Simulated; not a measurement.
# B4Os6Lu2, PBE: a self-consistent calculation at fixed positions

Program: an electronic-structure code (development build), plane waves with its own PAW datasets. The cell is a slab in vacuum. It was generated, and needn't be a real material.

## Input

Lengths are in Å, energies in eV and positions fractional. Keys for the starting density, mixing and convergence are left out.

```yaml
crystal:
  lattice:
    - [2.97385, 0.0, 0.0]
    - [-0.05922, 5.344797, 0.0]
    - [0.0, 0.0, 16.765297]
  atoms:
    - { symbol: B, position: [0.9674, 0.411825, 0.044642] }
    - { symbol: B, position: [0.996043, 0.907746, 0.321373] }
    - { symbol: B, position: [0.991081, 0.909013, 0.130522] }
    - { symbol: B, position: [0.956245, 0.403103, 0.416643] }
    - { symbol: Os, position: [0.543451, 0.178494, 0.087014] }
    - { symbol: Os, position: [0.469592, 0.65733, 0.371235] }
    - { symbol: Os, position: [0.509646, 0.663049, 0.089698] }
    - { symbol: Os, position: [0.46715, 0.181811, 0.371907] }
    - { symbol: Os, position: [0.503162, 0.923246, 0.228228] }
    - { symbol: Os, position: [0.448235, 0.428937, 0.5064] }
    - { symbol: Lu, position: [0.006373, 0.406501, 0.224144] }
    - { symbol: Lu, position: [0.947174, 0.904273, 0.510413] }
kpoints:
  mp_grid: { grid: [6, 4, 1], shift: [0.0, 0.5, 0.0] }
magnetization:
  spin_polarized: false
scf:
  occupations: { method: fermi_dirac }
  lower_state_search: "off"
hamiltonian:
  pseudopotentials: { kind: paw }
  xc: pbe
basis:
  ecutwfc: 420
```

## Result

- Free energy: -98393.2323 eV per cell, -8199.4360 eV per atom (its zero depends on the PAW datasets)
- Energy extrapolated to zero smearing: -98393.0883 eV per cell
- Valence electrons: 158
- k-points at the start of the run: 12
- Spin: not polarised

Electrons near each atom are the smooth valence density's integral over a sphere (radii in Å: B 1.15, Os 1.40, Lu 1.40). The spheres may overlap, only waves up to 11 Å⁻¹ are summed, and the values aren't ionic charges.

| Atom | Electrons |
|---|---|
| B 1 | 3.32 |
| B 2 | 3.39 |
| B 3 | 3.50 |
| B 4 | 3.80 |
| Os 5 | 15.37 |
| Os 6 | 15.42 |
| Os 7 | 15.32 |
| Os 8 | 15.47 |
| Os 9 | 15.29 |
| Os 10 | 15.05 |
| Lu 11 | 23.08 |
| Lu 12 | 22.98 |

Long-wave Fourier components of the smooth valence density, as its integral over the cell times exp(-iG·r), in electrons:

| h k l | d, Å | Re | Im |
|---|---|---|---|
| 0 0 1 | 16.765 | -28.1 | -83.8 |
| 0 0 2 | 8.383 | 15.1 | -12.3 |
| 0 0 3 | 5.588 | -30.9 | -12.0 |
| 0 1 0 | 5.345 | -3.40 | -1.01 |
| 0 1 1 | 5.092 | -12.7 | 0.00 |
| 0 1 -1 | 5.092 | -0.46 | -14.4 |
| 0 1 2 | 4.507 | 8.12 | 8.57 |
| 0 1 -2 | 4.507 | 7.78 | 8.94 |
| 0 0 4 | 4.191 | 17.0 | -11.0 |
| 0 1 3 | 3.863 | -2.96 | -3.86 |
| 0 1 -3 | 3.863 | -4.23 | -5.02 |
| 0 0 5 | 3.353 | -14.5 | -4.17 |
| 0 1 4 | 3.298 | 7.61 | -5.90 |
| 0 1 -4 | 3.298 | -3.87 | 8.59 |

This state isn't known to be the ground state.
